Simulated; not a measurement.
# Se2K3NaO8, a composed functional: a self-consistent calculation at fixed positions

Program: an electronic-structure code (development build), plane waves with its own PAW datasets. The cell is strained, with displaced atoms. It was generated, and needn't be a real material.

## Input

Lengths are in Å, energies in eV and positions fractional. Keys for the starting density, mixing and convergence are left out.

```yaml
crystal:
  lattice:
    - [5.923016, 0.077017, 0.018865]
    - [-2.894809, 5.166142, -0.042706]
    - [0.024123, -0.049128, 7.602213]
  atoms:
    - { symbol: Se, position: [0.348094, 0.67378, 0.282493] }
    - { symbol: Se, position: [0.652459, 0.323464, 0.737967] }
    - { symbol: K, position: [0.318276, 0.657889, 0.825781] }
    - { symbol: K, position: [0.668246, 0.347029, 0.175705] }
    - { symbol: K, position: [0.994732, 0.980436, 0.507014] }
    - { symbol: Na, position: [0.017641, 0.99858, 0.002545] }
    - { symbol: O, position: [0.319293, 0.662483, 0.480552] }
    - { symbol: O, position: [0.667739, 0.353553, 0.516158] }
    - { symbol: O, position: [0.197533, 0.355418, 0.179347] }
    - { symbol: O, position: [0.633929, 0.804693, 0.199994] }
    - { symbol: O, position: [0.166439, 0.805109, 0.19229] }
    - { symbol: O, position: [0.364033, 0.196906, 0.803957] }
    - { symbol: O, position: [0.811981, 0.643908, 0.799624] }
    - { symbol: O, position: [0.823631, 0.189562, 0.812786] }
kpoints:
  mp_grid: { grid: [4, 4, 3], shift: [0.0, 0.5, 0.5] }
magnetization:
  spin_polarized: false
scf:
  occupations: { method: cold, width: 0.0283 }
  lower_state_search: "off"
hamiltonian:
  pseudopotentials: { kind: paw }
  xc: { exchange: { rpw86: 0.37, slater: 0.63 }, correlation: pbe }
basis:
  ecutwfc: 420
```

## Result

- Free energy: -21245.9870 eV per cell, -1517.5705 eV per atom (its zero depends on the PAW datasets)
- Energy extrapolated to zero smearing: -21245.9870 eV per cell
- Valence electrons: 116
- k-points at the start of the run: 24
- Spin: not polarised

Electrons near each atom are the smooth valence density's integral over a sphere (radii in Å: Se 1.40, K 1.40, Na 1.40, O 0.95). The spheres may overlap, only waves up to 11 Å⁻¹ are summed, and the values aren't ionic charges.

| Atom | Electrons |
|---|---|
| Se 1 | 18.20 |
| Se 2 | 18.08 |
| K 3 | 7.81 |
| K 4 | 7.83 |
| K 5 | 7.79 |
| Na 6 | 8.37 |
| O 7 | 5.92 |
| O 8 | 5.67 |
| O 9 | 5.58 |
| O 10 | 5.77 |
| O 11 | 5.64 |
| O 12 | 5.83 |
| O 13 | 5.66 |
| O 14 | 5.71 |

Long-wave Fourier components of the smooth valence density, as its integral over the cell times exp(-iG·r), in electrons:

| h k l | d, Å | Re | Im |
|---|---|---|---|
| 0 0 1 | 7.602 | 4.35 | 0.41 |
| 1 0 0 | 5.205 | -10.2 | -1.08 |
| 0 1 0 | 5.203 | -10.8 | 1.28 |
| 1 -1 0 | 5.090 | -5.77 | -2.59 |
| 0 1 -1 | 4.320 | -18.9 | -3.34 |
| 1 0 -1 | 4.296 | 27.5 | -1.00 |
| 1 0 1 | 4.293 | -15.4 | 0.30 |
| 0 1 1 | 4.268 | 29.6 | -2.74 |
| 1 -1 1 | 4.253 | 28.3 | -1.56 |
| 1 -1 -1 | 4.206 | -16.6 | -0.15 |
| 0 0 2 | 3.801 | -29.3 | 1.83 |
| 0 1 -2 | 3.088 | 26.3 | 1.75 |
| 1 0 -2 | 3.071 | 14.6 | 0.20 |
| 1 0 2 | 3.068 | 28.3 | -4.16 |

This state isn't known to be the ground state.
